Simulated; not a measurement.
# La2ZrInC, r2SCAN: a self-consistent calculation at fixed positions

Program: an electronic-structure code (development build), plane waves with its own PAW datasets. The cell is a crystal's, with a point defect. It was generated, and needn't be a real material.

## Input

Lengths are in Å, energies in eV and positions fractional. Keys for the starting density, mixing and convergence are left out.

```yaml
crystal:
  lattice:
    - [4.783847, -0.02983, -0.02977]
    - [-0.02983, 4.851419, 0.013646]
    - [-0.02977, 0.013646, 4.836639]
  atoms:
    - { symbol: La, position: [0.521151, 0.504159, 0.999006] }
    - { symbol: La, position: [0.00656, 0.507844, 0.492571] }
    - { symbol: Zr, position: [0.499889, 0.997422, 0.504674] }
    - { symbol: In, position: [0.992871, 0.010946, 0.01411] }
    - { symbol: C, position: [0.509871, 0.499265, 0.495399] }
kpoints:
  mp_grid: { grid: [4, 4, 4], shift: [0.0, 0.0, 0.5] }
magnetization:
  spin_polarized: false
scf:
  occupations: { method: gaussian, width: 0.0779 }
  lower_state_search: "off"
hamiltonian:
  pseudopotentials: { kind: paw }
  xc: r2scan
basis:
  ecutwfc: 500
```

## Result

- Free energy: -22588.7547 eV per cell, -4517.7509 eV per atom (its zero depends on the PAW datasets)
- Energy extrapolated to zero smearing: -22588.7482 eV per cell
- Valence electrons: 51
- k-points at the start of the run: 32
- Spin: not polarised

Electrons near each atom are the smooth valence density's integral over a sphere (radii in Å: La 1.40, Zr 1.40, In 1.40, C 1.06). The spheres may overlap, only waves up to 11 Å⁻¹ are summed, and the values aren't ionic charges.

| Atom | Electrons |
|---|---|
| La 1 | 8.46 |
| La 2 | 8.48 |
| Zr 3 | 9.94 |
| In 4 | 11.60 |
| C 5 | 3.90 |

Long-wave Fourier components of the smooth valence density, as its integral over the cell times exp(-iG·r), in electrons:

| h k l | d, Å | Re | Im |
|---|---|---|---|
| 0 1 0 | 4.851 | 1.36 | -0.05 |
| 0 0 1 | 4.836 | -1.87 | -1.06 |
| 1 0 0 | 4.783 | -1.75 | 1.32 |
| 0 1 1 | 3.434 | 4.48 | -1.07 |
| 1 -1 0 | 3.427 | 4.53 | 0.33 |
| 1 0 -1 | 3.422 | 8.17 | 2.17 |
| 0 1 -1 | 3.416 | 4.56 | -0.51 |
| 1 1 0 | 3.385 | 4.55 | -0.80 |
| 1 0 1 | 3.380 | 8.19 | -0.07 |
| 1 -1 -1 | 2.813 | 17.2 | 1.18 |
| 1 1 -1 | 2.780 | 16.9 | -0.16 |
| 1 -1 1 | 2.780 | 17.0 | -0.14 |
| 1 1 1 | 2.767 | 16.8 | -1.46 |
| 0 2 0 | 2.425 | 17.3 | -1.06 |

This state isn't known to be the ground state.
